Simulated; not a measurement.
# Li3NdAs2CuCd2P2O8, PBE: a self-consistent calculation at fixed positions

Program: an electronic-structure code (development build), plane waves with its own PAW datasets. The cell is a stack of two films. It was generated, and needn't be a real material.

## Input

Lengths are in Å, energies in eV and positions fractional. Keys for the starting density, mixing and convergence are left out.

```yaml
crystal:
  lattice:
    - [7.410017, -0.020808, -0.002312]
    - [0.71651, 4.452425, 0.001863]
    - [-0.002812, 0.004222, 8.996966]
  atoms:
    - { symbol: Li, position: [0.85195, 0.547127, 0.287949] }
    - { symbol: Li, position: [0.153531, 0.899128, 0.297258] }
    - { symbol: Li, position: [0.889806, 0.025335, 0.108126] }
    - { symbol: Nd, position: [0.501939, 0.217591, 0.283752] }
    - { symbol: As, position: [0.15035, 0.385178, 0.142142] }
    - { symbol: As, position: [0.622731, 0.668184, 0.069771] }
    - { symbol: Cu, position: [0.238388, 0.248786, 0.464413] }
    - { symbol: Cd, position: [0.618138, 0.681266, 0.610415] }
    - { symbol: Cd, position: [0.082246, 0.241515, 0.848737] }
    - { symbol: P, position: [0.093594, 0.755787, 0.634213] }
    - { symbol: P, position: [0.605427, 0.127027, 0.825988] }
    - { symbol: O, position: [0.661918, 0.209407, 0.67216] }
    - { symbol: O, position: [0.042889, 0.691073, 0.782087] }
    - { symbol: O, position: [0.56093, 0.825008, 0.829769] }
    - { symbol: O, position: [0.137005, 0.05896, 0.62245] }
    - { symbol: O, position: [0.282552, 0.591234, 0.579488] }
    - { symbol: O, position: [0.413469, 0.336154, 0.877323] }
    - { symbol: O, position: [0.938005, 0.692416, 0.533594] }
    - { symbol: O, position: [0.774728, 0.215924, 0.922498] }
kpoints:
  mp_grid: { grid: [3, 4, 2], shift: [0.0, 0.5, 0.5] }
magnetization:
  spin_polarized: false
scf:
  occupations: { method: fermi_dirac }
  lower_state_search: "off"
hamiltonian:
  pseudopotentials: { kind: paw }
  xc: pbe
basis:
  ecutwfc: 420
```

## Result

- Free energy: -46839.8056 eV per cell, -2465.2529 eV per atom (its zero depends on the PAW datasets)
- Energy extrapolated to zero smearing: -46839.4434 eV per cell
- Valence electrons: 170
- k-points at the start of the run: 12
- Spin: not polarised

Electrons near each atom are the smooth valence density's integral over a sphere (radii in Å: Li 1.40, Nd 1.40, As 1.40, Cu 1.40, Cd 1.40, P 1.39, O 0.95). The spheres may overlap, only waves up to 11 Å⁻¹ are summed, and the values aren't ionic charges.

| Atom | Electrons |
|---|---|
| Li 1 | 2.71 |
| Li 2 | 2.75 |
| Li 3 | 2.85 |
| Nd 4 | 11.58 |
| As 5 | 13.98 |
| As 6 | 13.76 |
| Cu 7 | 18.94 |
| Cd 8 | 18.68 |
| Cd 9 | 18.69 |
| P 10 | 10.95 |
| P 11 | 9.59 |
| O 12 | 5.92 |
| O 13 | 6.04 |
| O 14 | 5.99 |
| O 15 | 6.05 |
| O 16 | 5.88 |
| O 17 | 5.70 |
| O 18 | 5.86 |
| O 19 | 5.77 |

Long-wave Fourier components of the smooth valence density, as its integral over the cell times exp(-iG·r), in electrons:

| h k l | d, Å | Re | Im |
|---|---|---|---|
| 0 0 1 | 8.997 | -6.80 | 25.0 |
| 1 0 0 | 7.319 | -3.65 | -13.9 |
| 1 0 -1 | 5.680 | 12.4 | 8.49 |
| 1 0 1 | 5.676 | -4.07 | 21.4 |
| 0 0 2 | 4.498 | 3.98 | -11.7 |
| 0 1 0 | 4.454 | -16.5 | -21.6 |
| 1 1 0 | 4.100 | -35.0 | -13.1 |
| 0 1 1 | 3.993 | -10.7 | -3.78 |
| 0 1 -1 | 3.990 | 6.62 | -15.2 |
| 1 0 -2 | 3.834 | -15.7 | -12.6 |
| 1 0 2 | 3.831 | 12.7 | 4.94 |
| 1 1 1 | 3.732 | 18.2 | 3.68 |
| 1 1 -1 | 3.730 | -6.40 | -16.0 |
| 2 0 0 | 3.660 | 0.23 | -58.1 |

This state isn't known to be the ground state.
